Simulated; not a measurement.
# Rb2O6Os, PBE: a self-consistent calculation at fixed positions

Program: an electronic-structure code (development build), plane waves with its own PAW datasets. The cell is a known structure type with other elements put in, then strained and with its atoms displaced. It was generated, and needn't be a real material.

## Input

Lengths are in Å, energies in eV and positions fractional. Keys for the starting density, mixing and convergence are left out.

```yaml
crystal:
  lattice:
    - [0.0305, 4.248851, 4.279795]
    - [4.235818, 0.03833, 4.271966]
    - [4.223766, 4.228968, 0.050382]
  atoms:
    - { symbol: Rb, position: [0.263237, 0.247658, 0.258973] }
    - { symbol: Rb, position: [0.726816, 0.771426, 0.755616] }
    - { symbol: O, position: [0.215687, 0.263828, 0.762971] }
    - { symbol: O, position: [0.715544, 0.777937, 0.265972] }
    - { symbol: O, position: [0.740475, 0.250921, 0.264135] }
    - { symbol: O, position: [0.207379, 0.747676, 0.795233] }
    - { symbol: O, position: [0.221876, 0.760754, 0.243] }
    - { symbol: O, position: [0.75464, 0.247287, 0.763829] }
    - { symbol: Os, position: [0.993777, 0.012215, 0.987851] }
kpoints:
  mp_grid: { grid: [4, 4, 4], shift: [0.5, 0.0, 0.5] }
magnetization:
  spin_polarized: false
scf:
  occupations: { method: fermi_dirac }
  lower_state_search: "off"
hamiltonian:
  pseudopotentials: { kind: paw }
  xc: pbe
basis:
  ecutwfc: 420
```

## Result

- Free energy: -21313.9654 eV per cell, -2368.2184 eV per atom (its zero depends on the PAW datasets)
- Energy extrapolated to zero smearing: -21313.7928 eV per cell
- Valence electrons: 70
- k-points at the start of the run: 32
- Spin: not polarised

Electrons near each atom are the smooth valence density's integral over a sphere (radii in Å: Rb 1.40, O 0.95, Os 1.40). The spheres may overlap, only waves up to 11 Å⁻¹ are summed, and the values aren't ionic charges.

| Atom | Electrons |
|---|---|
| Rb 1 | 7.49 |
| Rb 2 | 7.49 |
| O 3 | 5.42 |
| O 4 | 5.34 |
| O 5 | 5.34 |
| O 6 | 5.46 |
| O 7 | 5.41 |
| O 8 | 5.46 |
| Os 9 | 14.87 |

Long-wave Fourier components of the smooth valence density, as its integral over the cell times exp(-iG·r), in electrons:

| h k l | d, Å | Re | Im |
|---|---|---|---|
| 1 1 1 | 4.928 | 14.6 | 0.46 |
| 1 0 0 | 4.881 | 12.9 | 0.69 |
| 0 1 0 | 4.869 | 13.9 | -1.07 |
| 0 0 1 | 4.851 | 13.6 | 0.73 |
| 1 1 0 | 4.250 | 9.86 | 1.26 |
| 1 0 1 | 4.219 | 10.1 | 2.00 |
| 0 1 1 | 4.214 | 10.1 | 0.32 |
| 2 1 1 | 3.015 | 8.60 | -1.10 |
| 1 2 1 | 3.008 | 8.43 | -0.12 |
| 1 1 2 | 2.988 | 8.50 | 0.90 |
| 1 0 -1 | 2.978 | 9.27 | -4.45 |
| 1 -1 0 | 2.975 | 7.76 | 2.48 |
| 0 1 -1 | 2.974 | 7.95 | 0.58 |
| 2 2 1 | 2.577 | 6.45 | -0.03 |

This state isn't known to be the ground state.
